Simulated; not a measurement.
# Be12F23, r2SCAN: a self-consistent calculation at fixed positions

Program: an electronic-structure code (development build), plane waves with its own PAW datasets. The cell is a crystal's, with a point defect. It was generated, and needn't be a real material.

## Input

Lengths are in Å, energies in eV and positions fractional. Keys for the starting density, mixing and convergence are left out.

```yaml
crystal:
  lattice:
    - [7.619166, 4.161778, -0.169787]
    - [-4.984347, 8.158844, -0.135629]
    - [-0.055981, -0.118297, 5.40467]
  atoms:
    - { symbol: Be, position: [0.253037, 0.374481, 0.982338] }
    - { symbol: Be, position: [0.260535, 0.896656, 0.978714] }
    - { symbol: Be, position: [0.759005, 0.14734, 0.967659] }
    - { symbol: Be, position: [0.749568, 0.649083, 0.048359] }
    - { symbol: Be, position: [0.228933, 0.611554, 0.360695] }
    - { symbol: Be, position: [0.249583, 0.129157, 0.351862] }
    - { symbol: Be, position: [0.734759, 0.890956, 0.351398] }
    - { symbol: Be, position: [0.755808, 0.362741, 0.318013] }
    - { symbol: Be, position: [0.992969, 0.246334, 0.721875] }
    - { symbol: Be, position: [0.999466, 0.75933, 0.687901] }
    - { symbol: Be, position: [0.521925, 0.501319, 0.685652] }
    - { symbol: Be, position: [0.463371, 0.991741, 0.628379] }
    - { symbol: F, position: [0.088186, 0.158445, 0.509396] }
    - { symbol: F, position: [0.114399, 0.666491, 0.519866] }
    - { symbol: F, position: [0.572886, 0.904464, 0.502814] }
    - { symbol: F, position: [0.629999, 0.39439, 0.515576] }
    - { symbol: F, position: [0.394198, 0.407027, 0.8594] }
    - { symbol: F, position: [0.406283, 0.895147, 0.844939] }
    - { symbol: F, position: [0.919371, 0.159973, 0.846705] }
    - { symbol: F, position: [0.882888, 0.665075, 0.858315] }
    - { symbol: F, position: [0.306352, 0.765813, 0.172258] }
    - { symbol: F, position: [0.310687, 0.254379, 0.151826] }
    - { symbol: F, position: [0.808805, 0.008488, 0.165283] }
    - { symbol: F, position: [0.776618, 0.482211, 0.155616] }
    - { symbol: F, position: [0.40423, 0.118769, 0.493249] }
    - { symbol: F, position: [0.885034, 0.331242, 0.482831] }
    - { symbol: F, position: [0.889607, 0.837764, 0.506615] }
    - { symbol: F, position: [0.109044, 0.322481, 0.842393] }
    - { symbol: F, position: [0.118212, 0.839768, 0.833534] }
    - { symbol: F, position: [0.599736, 0.103926, 0.815653] }
    - { symbol: F, position: [0.617704, 0.583301, 0.832881] }
    - { symbol: F, position: [0.233999, 0.50534, 0.167821] }
    - { symbol: F, position: [0.205743, 0.990871, 0.160678] }
    - { symbol: F, position: [0.693488, 0.769964, 0.167008] }
    - { symbol: F, position: [0.732242, 0.248485, 0.159082] }
kpoints:
  mp_grid: { grid: [2, 2, 4], shift: [0.5, 0.0, 0.0] }
magnetization:
  spin_polarized: false
scf:
  occupations: { method: gaussian, width: 0.0764 }
  lower_state_search: "off"
hamiltonian:
  pseudopotentials: { kind: paw }
  xc: r2scan
total_charge: 2
basis:
  ecutwfc: 500
```

## Result

- Free energy: -19787.8909 eV per cell, -565.3683 eV per atom (its zero depends on the PAW datasets)
- Energy extrapolated to zero smearing: -19787.8541 eV per cell
- Valence electrons: 183
- k-points at the start of the run: 8
- Spin: not polarised

Electrons near each atom are the smooth valence density's integral over a sphere (radii in Å: Be 1.31, F 0.96). The spheres may overlap, only waves up to 11 Å⁻¹ are summed, and the values aren't ionic charges.

| Atom | Electrons |
|---|---|
| Be 1 | 6.28 |
| Be 2 | 6.47 |
| Be 3 | 5.24 |
| Be 4 | 5.00 |
| Be 5 | 4.67 |
| Be 6 | 4.02 |
| Be 7 | 4.35 |
| Be 8 | 7.72 |
| Be 9 | 7.87 |
| Be 10 | 5.27 |
| Be 11 | 4.59 |
| Be 12 | 5.18 |
| F 13 | 6.74 |
| F 14 | 6.84 |
| F 15 | 6.83 |
| F 16 | 6.77 |
| F 17 | 6.83 |
| F 18 | 6.84 |
| F 19 | 6.96 |
| F 20 | 6.80 |
| F 21 | 6.68 |
| F 22 | 6.79 |
| F 23 | 6.71 |
| F 24 | 6.82 |
| F 25 | 6.84 |
| F 26 | 6.78 |
| F 27 | 6.80 |
| F 28 | 6.94 |
| F 29 | 6.90 |
| F 30 | 6.72 |
| F 31 | 6.88 |
| F 32 | 6.85 |
| F 33 | 6.83 |
| F 34 | 6.89 |
| F 35 | 6.94 |

Long-wave Fourier components of the smooth valence density, as its integral over the cell times exp(-iG·r), in electrons:

| h k l | d, Å | Re | Im |
|---|---|---|---|
| 0 1 0 | 9.547 | 7.89 | -6.66 |
| 1 0 0 | 8.666 | 3.01 | 4.82 |
| 1 -1 0 | 6.580 | -2.79 | -5.81 |
| 1 1 0 | 6.265 | -0.96 | -5.05 |
| 0 0 1 | 5.400 | 10.6 | 0.76 |
| 0 2 0 | 4.773 | -11.6 | 10.1 |
| 0 1 -1 | 4.760 | -6.30 | 3.63 |
| 1 0 -1 | 4.669 | -5.47 | -6.54 |
| 0 1 1 | 4.642 | -6.91 | 2.53 |
| 1 0 1 | 4.502 | -3.78 | -3.66 |
| 2 0 0 | 4.333 | -22.1 | -1.33 |
| 1 -2 0 | 4.271 | -22.3 | 9.47 |
| 1 -1 -1 | 4.196 | 3.98 | 4.51 |
| 1 1 -1 | 4.192 | 6.27 | 0.77 |

This state isn't known to be the ground state.
